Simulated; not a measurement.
# GeI4, PBE: a self-consistent calculation at fixed positions

Program: an electronic-structure code (development build), plane waves with its own PAW datasets. The cell is a known structure type with other elements put in, then strained and with its atoms displaced. It was generated, and needn't be a real material.

## Input

Lengths are in Å, energies in eV and positions fractional. Keys for the starting density, mixing and convergence are left out.

```yaml
crystal:
  lattice:
    - [6.052563, -0.153047, -0.077748]
    - [-0.153047, 6.068418, 0.053536]
    - [-0.077748, 0.053536, 6.101696]
  atoms:
    - { symbol: Ge, position: [0.998998, 0.991232, 0.994769] }
    - { symbol: I, position: [0.252661, 0.239341, 0.266666] }
    - { symbol: I, position: [0.758849, 0.760088, 0.248013] }
    - { symbol: I, position: [0.232028, 0.766608, 0.782029] }
    - { symbol: I, position: [0.74352, 0.194447, 0.744902] }
kpoints:
  mp_grid: { grid: [3, 3, 3], shift: [0.0, 0.5, 0.0] }
magnetization:
  spin_polarized: false
scf:
  occupations: { method: fermi_dirac, width: 0.0898 }
  lower_state_search: "off"
hamiltonian:
  pseudopotentials: { kind: paw }
  xc: pbe
basis:
  ecutwfc: 420
```

## Result

- Free energy: -34347.5705 eV per cell, -6869.5141 eV per atom (its zero depends on the PAW datasets)
- Energy extrapolated to zero smearing: -34347.5701 eV per cell
- Valence electrons: 82
- k-points at the start of the run: 14
- Spin: not polarised

Electrons near each atom are the smooth valence density's integral over a sphere (radii in Å: Ge 1.40, I 1.40). The spheres may overlap, only waves up to 11 Å⁻¹ are summed, and the values aren't ionic charges.

| Atom | Electrons |
|---|---|
| Ge 1 | 13.02 |
| I 2 | 15.05 |
| I 3 | 15.11 |
| I 4 | 15.11 |
| I 5 | 15.10 |

Long-wave Fourier components of the smooth valence density, as its integral over the cell times exp(-iG·r), in electrons:

| h k l | d, Å | Re | Im |
|---|---|---|---|
| 0 0 1 | 6.100 | 13.6 | 0.09 |
| 0 1 0 | 6.062 | 20.9 | 1.48 |
| 1 0 0 | 6.045 | 14.1 | 0.15 |
| 1 -1 0 | 4.392 | 12.0 | -0.41 |
| 1 0 -1 | 4.348 | 11.7 | -2.19 |
| 0 1 1 | 4.336 | 10.7 | 9.53 |
| 0 1 -1 | 4.264 | 11.4 | 0.63 |
| 1 0 1 | 4.241 | 10.9 | -0.57 |
| 1 1 0 | 4.177 | 10.0 | 6.46 |
| 1 -1 -1 | 3.616 | 9.40 | 44.0 |
| 1 -1 1 | 3.514 | 5.55 | -45.2 |
| 1 1 -1 | 3.456 | 16.8 | -43.6 |
| 1 1 1 | 3.437 | 9.65 | 44.7 |
| 0 0 2 | 3.050 | -30.3 | 5.87 |

This state isn't known to be the ground state.
